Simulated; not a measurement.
# Bi4N4, BLYP: a self-consistent calculation at fixed positions

Program: an electronic-structure code (development build), plane waves with its own PAW datasets. The cell is a known structure type with other elements put in, at an estimated volume. It was generated, and needn't be a real material.

## Input

Lengths are in Å, energies in eV and positions fractional. Keys for the starting density, mixing and convergence are left out.

```yaml
crystal:
  lattice:
    - [-3.612371, 3.612371, 3.152943]
    - [3.612371, -3.612371, 3.152943]
    - [3.612371, 3.612371, -3.152943]
  atoms:
    - { symbol: Bi, position: [0.25, 0.25, 0.0] }
    - { symbol: Bi, position: [0.75, 0.75, 0.0] }
    - { symbol: Bi, position: [0.75, 0.25, 0.5] }
    - { symbol: Bi, position: [0.25, 0.75, 0.5] }
    - { symbol: "N", position: [0.679, 0.179, 0.858] }
    - { symbol: "N", position: [0.179, 0.321, 0.5] }
    - { symbol: "N", position: [0.321, 0.821, 0.142] }
    - { symbol: "N", position: [0.821, 0.679, 0.5] }
kpoints:
  mp_grid: { grid: [4, 4, 4], shift: [0.0, 0.0, 0.0] }
magnetization:
  spin_polarized: false
scf:
  occupations: { method: gaussian, width: 0.1022 }
  lower_state_search: "off"
hamiltonian:
  pseudopotentials: { kind: paw }
  xc: blyp
basis:
  ecutwfc: 420
```

## Result

- Free energy: -51231.3499 eV per cell, -6403.9187 eV per atom (its zero depends on the PAW datasets)
- Energy extrapolated to zero smearing: -51231.3311 eV per cell
- Valence electrons: 80
- k-points at the start of the run: 13
- Spin: not polarised

Electrons near each atom are the smooth valence density's integral over a sphere (radii in Å: Bi 1.40, N 1.02). The spheres may overlap, only waves up to 11 Å⁻¹ are summed, and the values aren't ionic charges.

| Atom | Electrons |
|---|---|
| Bi 1 | 12.57 |
| Bi 2 | 12.57 |
| Bi 3 | 12.76 |
| Bi 4 | 12.76 |
| N 5 | 4.48 |
| N 6 | 4.48 |
| N 7 | 4.48 |
| N 8 | 4.48 |

Long-wave Fourier components of the smooth valence density, as its integral over the cell times exp(-iG·r), in electrons:

| h k l | d, Å | Re | Im |
|---|---|---|---|
| 0 0 1 | 5.109 | -3.28 | 0.00 |
| 1 -1 0 | 5.109 | -3.28 | 0.00 |
| 1 -1 1 | 3.612 | 27.4 | 0.00 |
| 1 -1 -1 | 3.612 | 27.4 | 0.00 |
| 1 1 -1 | 3.153 | -18.5 | 0.00 |
| 0 1 1 | 2.876 | 9.21 | 0.00 |
| 0 1 -2 | 2.876 | -9.21 | 0.00 |
| 1 0 1 | 2.876 | -9.21 | 0.00 |
| 1 0 -2 | 2.876 | 9.21 | 0.00 |
| 1 -2 0 | 2.876 | -9.21 | 0.00 |
| 1 -2 1 | 2.876 | 9.21 | 0.00 |
| 2 -1 0 | 2.876 | 9.21 | 0.00 |
| 2 -1 -1 | 2.876 | -9.21 | 0.00 |
| 0 2 -1 | 2.683 | -2.10 | 0.00 |

This state isn't known to be the ground state.
